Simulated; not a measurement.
# F8Mo2Cu2, a composed functional: a self-consistent calculation at fixed positions

Program: an electronic-structure code (development build), plane waves with its own PAW datasets. The cell is a known structure type with other elements put in, then strained and with its atoms displaced. It was generated, and needn't be a real material.

## Input

Lengths are in Å, energies in eV and positions fractional. Keys for the starting density, mixing and convergence are left out.

```yaml
crystal:
  lattice:
    - [5.103455, 0.090322, -0.032064]
    - [-0.141017, 5.080075, 0.063634]
    - [-1.028034, 0.124183, 6.205893]
  atoms:
    - { symbol: F, position: [0.799603, 0.564423, 0.396025] }
    - { symbol: F, position: [0.188579, 0.406631, 0.605649] }
    - { symbol: Mo, position: [0.060779, 0.280929, 0.324487] }
    - { symbol: Mo, position: [0.965014, 0.765476, 0.677443] }
    - { symbol: F, position: [0.190876, 0.982248, 0.413143] }
    - { symbol: F, position: [0.740357, 0.041848, 0.575389] }
    - { symbol: Cu, position: [0.492671, 0.266765, 0.836631] }
    - { symbol: Cu, position: [0.480771, 0.713657, 0.118947] }
    - { symbol: F, position: [0.243973, 0.401601, 0.16486] }
    - { symbol: F, position: [0.721608, 0.541753, 0.881142] }
    - { symbol: F, position: [0.727736, 0.104212, 0.118067] }
    - { symbol: F, position: [0.226961, 0.92668, 0.871376] }
kpoints:
  mp_grid: { grid: [4, 4, 3], shift: [0.0, 0.0, 0.0] }
magnetization:
  spin_polarized: false
scf:
  occupations: { method: fermi_dirac }
  lower_state_search: "off"
hamiltonian:
  pseudopotentials: { kind: paw }
  xc:
    exchange: { pbe: { weight: 1.0, kappa: 0.926, mu: 0.2003 } }
    correlation: pbesol
basis:
  ecutwfc: 420
```

## Result

- Free energy: -29611.0128 eV per cell, -2467.5844 eV per atom (its zero depends on the PAW datasets)
- Energy extrapolated to zero smearing: -29610.8057 eV per cell
- Valence electrons: 122
- k-points at the start of the run: 26
- Spin: not polarised

Electrons near each atom are the smooth valence density's integral over a sphere (radii in Å: F 0.96, Mo 1.40, Cu 1.40). The spheres may overlap, only waves up to 11 Å⁻¹ are summed, and the values aren't ionic charges.

| Atom | Electrons |
|---|---|
| F 1 | 6.74 |
| F 2 | 6.79 |
| Mo 3 | 14.79 |
| Mo 4 | 13.09 |
| F 5 | 6.89 |
| F 6 | 6.76 |
| Cu 7 | 18.73 |
| Cu 8 | 18.23 |
| F 9 | 7.03 |
| F 10 | 6.73 |
| F 11 | 6.68 |
| F 12 | 6.78 |

Long-wave Fourier components of the smooth valence density, as its integral over the cell times exp(-iG·r), in electrons:

| h k l | d, Å | Re | Im |
|---|---|---|---|
| 0 0 1 | 6.197 | 7.25 | 2.03 |
| 0 1 0 | 5.079 | -5.87 | -5.19 |
| 1 0 0 | 5.031 | -7.78 | -3.70 |
| 1 0 -1 | 4.275 | -29.1 | 3.10 |
| 0 1 1 | 3.998 | -1.18 | 7.49 |
| 0 1 -1 | 3.862 | -8.11 | -0.83 |
| 1 0 1 | 3.618 | -37.4 | -3.19 |
| 1 -1 0 | 3.581 | 9.46 | -1.82 |
| 1 1 0 | 3.567 | -2.24 | 0.88 |
| 1 -1 -1 | 3.317 | -40.9 | -0.16 |
| 1 1 -1 | 3.227 | 43.6 | -6.26 |
| 0 0 2 | 3.099 | -8.70 | -0.44 |
| 1 1 1 | 2.972 | -17.9 | -2.53 |
| 1 -1 1 | 2.922 | 35.8 | 1.96 |

This state isn't known to be the ground state.
